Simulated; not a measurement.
# Si2Zr, a composed functional: a self-consistent calculation at fixed positions

Program: an electronic-structure code (development build), plane waves with its own PAW datasets. The cell is a known structure type with other elements put in, at an estimated volume. It was generated, and needn't be a real material.

## Input

Lengths are in Å, energies in eV and positions fractional. Keys for the starting density, mixing and convergence are left out.

```yaml
crystal:
  lattice:
    - [3.547649, 0.0, 0.0]
    - [-1.773825, 3.072355, 0.0]
    - [0.0, 0.0, 4.052753]
  atoms:
    - { symbol: Si, position: [0.3333, 0.6667, 0.5] }
    - { symbol: Si, position: [0.6666, 0.3333, 0.5] }
    - { symbol: Zr, position: [0.0, 0.0, 0.0] }
kpoints:
  mp_grid: { grid: [6, 6, 5], shift: [0.0, 0.0, 0.0] }
magnetization:
  spin_polarized: false
scf:
  occupations: { method: fermi_dirac }
  lower_state_search: "off"
hamiltonian:
  pseudopotentials: { kind: paw }
  xc: { exchange: rpbe, correlation: none }
basis:
  ecutwfc: 420
```

## Result

- Free energy: -5380.0519 eV per cell, -1793.3506 eV per atom (its zero depends on the PAW datasets)
- Energy extrapolated to zero smearing: -5380.0315 eV per cell
- Valence electrons: 20
- k-points at the start of the run: 39
- Spin: not polarised

Electrons near each atom are the smooth valence density's integral over a sphere (radii in Å: Si 1.40, Zr 1.40). The spheres may overlap, only waves up to 11 Å⁻¹ are summed, and the values aren't ionic charges.

| Atom | Electrons |
|---|---|
| Si 1 | 4.58 |
| Si 2 | 4.58 |
| Zr 3 | 10.19 |

Long-wave Fourier components of the smooth valence density, as its integral over the cell times exp(-iG·r), in electrons:

| h k l | d, Å | Re | Im |
|---|---|---|---|
| 0 0 1 | 4.053 | 3.76 | 0.00 |
| 0 1 0 | 3.072 | 4.85 | 0.00 |
| 1 0 0 | 3.072 | 4.85 | 0.00 |
| 1 -1 0 | 3.072 | 4.85 | 0.00 |
| 0 1 1 | 2.448 | 5.05 | 0.00 |
| 0 1 -1 | 2.448 | 5.05 | 0.00 |
| 1 0 1 | 2.448 | 5.05 | 0.00 |
| 1 0 -1 | 2.448 | 5.05 | 0.00 |
| 1 -1 1 | 2.448 | 5.05 | 0.00 |
| 1 -1 -1 | 2.448 | 5.05 | 0.00 |
| 0 0 2 | 2.026 | 3.43 | 0.00 |
| 1 1 0 | 1.774 | 2.07 | 0.00 |
| 1 -2 0 | 1.774 | 2.07 | 0.00 |
| 2 -1 0 | 1.774 | 2.07 | 0.00 |

This state isn't known to be the ground state.
